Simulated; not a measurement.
# Ag6Ca6As6, a composed functional: a self-consistent calculation at fixed positions

Program: an electronic-structure code (development build), plane waves with its own PAW datasets. The cell is disordered. It was generated, and needn't be a real material.

## Input

Lengths are in Å, energies in eV and positions fractional. Keys for the starting density, mixing and convergence are left out.

```yaml
crystal:
  lattice:
    - [6.813395, 1.085725, -0.718401]
    - [0.15202, 8.402612, 0.181083]
    - [-0.452829, -0.640602, 7.077068]
  atoms:
    - { symbol: Ag, position: [0.546374, 0.309094, 0.494481] }
    - { symbol: Ag, position: [0.832579, 0.789197, 0.922919] }
    - { symbol: Ag, position: [0.238744, 0.546287, 0.28238] }
    - { symbol: Ag, position: [0.729938, 0.493017, 0.789937] }
    - { symbol: Ag, position: [0.606555, 0.620741, 0.433834] }
    - { symbol: Ag, position: [0.060311, 0.876084, 0.628226] }
    - { symbol: Ca, position: [0.110073, 0.534537, 0.674668] }
    - { symbol: Ca, position: [0.733823, 0.168961, 0.959735] }
    - { symbol: Ca, position: [0.182386, 0.241266, 0.109687] }
    - { symbol: Ca, position: [0.245231, 0.166069, 0.676905] }
    - { symbol: Ca, position: [0.638901, 0.962165, 0.578545] }
    - { symbol: Ca, position: [0.266526, 0.888317, 0.321003] }
    - { symbol: As, position: [0.630844, 0.940308, 0.181635] }
    - { symbol: As, position: [0.420641, 0.430569, 0.976261] }
    - { symbol: As, position: [0.104131, 0.958024, 0.965658] }
    - { symbol: As, position: [0.833389, 0.422163, 0.22152] }
    - { symbol: As, position: [0.591075, 0.660369, 0.074178] }
    - { symbol: As, position: [0.902347, 0.721753, 0.327127] }
kpoints:
  mp_grid: { grid: [3, 2, 3], shift: [0.5, 0.5, 0.0] }
magnetization:
  spin_polarized: false
scf:
  occupations: { method: cold, width: 0.0303 }
  lower_state_search: "off"
hamiltonian:
  pseudopotentials: { kind: paw }
  xc: { exchange: r2scan, correlation: pbe }
basis:
  ecutwfc: 500
```

## Result

- Free energy: -85734.0322 eV per cell, -4763.0018 eV per atom (its zero depends on the PAW datasets)
- Energy extrapolated to zero smearing: -85734.0320 eV per cell
- Valence electrons: 264
- k-points at the start of the run: 9
- Spin: not polarised

Electrons near each atom are the smooth valence density's integral over a sphere (radii in Å: Ag 1.40, Ca 1.40, As 1.40). The spheres may overlap, only waves up to 11 Å⁻¹ are summed, and the values aren't ionic charges.

| Atom | Electrons |
|---|---|
| Ag 1 | 18.03 |
| Ag 2 | 18.25 |
| Ag 3 | 18.16 |
| Ag 4 | 18.14 |
| Ag 5 | 18.27 |
| Ag 6 | 18.30 |
| Ca 7 | 8.47 |
| Ca 8 | 8.59 |
| Ca 9 | 8.61 |
| Ca 10 | 8.49 |
| Ca 11 | 8.59 |
| Ca 12 | 8.63 |
| As 13 | 14.29 |
| As 14 | 14.31 |
| As 15 | 14.41 |
| As 16 | 14.15 |
| As 17 | 14.35 |
| As 18 | 14.32 |

Long-wave Fourier components of the smooth valence density, as the integral over the cell of the density times exp(-iG·r), in electrons:

| h k l | d, Å | Re | Im |
|---|---|---|---|
| 0 1 0 | 8.274 | -29.7 | 37.1 |
| 0 0 1 | 6.999 | 7.88 | -18.2 |
| 1 0 0 | 6.733 | -7.38 | 31.3 |
| 1 1 0 | 5.695 | 6.66 | 10.0 |
| 0 1 -1 | 5.452 | -6.80 | -18.7 |
| 1 0 -1 | 5.327 | 11.7 | -6.00 |
| 0 1 1 | 5.241 | 19.6 | 14.7 |
| 1 -1 0 | 4.851 | 47.7 | -37.8 |
| 1 1 -1 | 4.843 | -1.50 | -25.3 |
| 1 0 1 | 4.486 | 5.85 | 26.0 |
| 1 -1 -1 | 4.186 | -11.4 | 2.08 |
| 0 2 0 | 4.137 | 21.1 | 23.4 |
| 1 1 1 | 4.087 | -7.77 | 4.56 |
| 1 -1 1 | 3.813 | 52.4 | 34.8 |

This state isn't known to be the ground state.
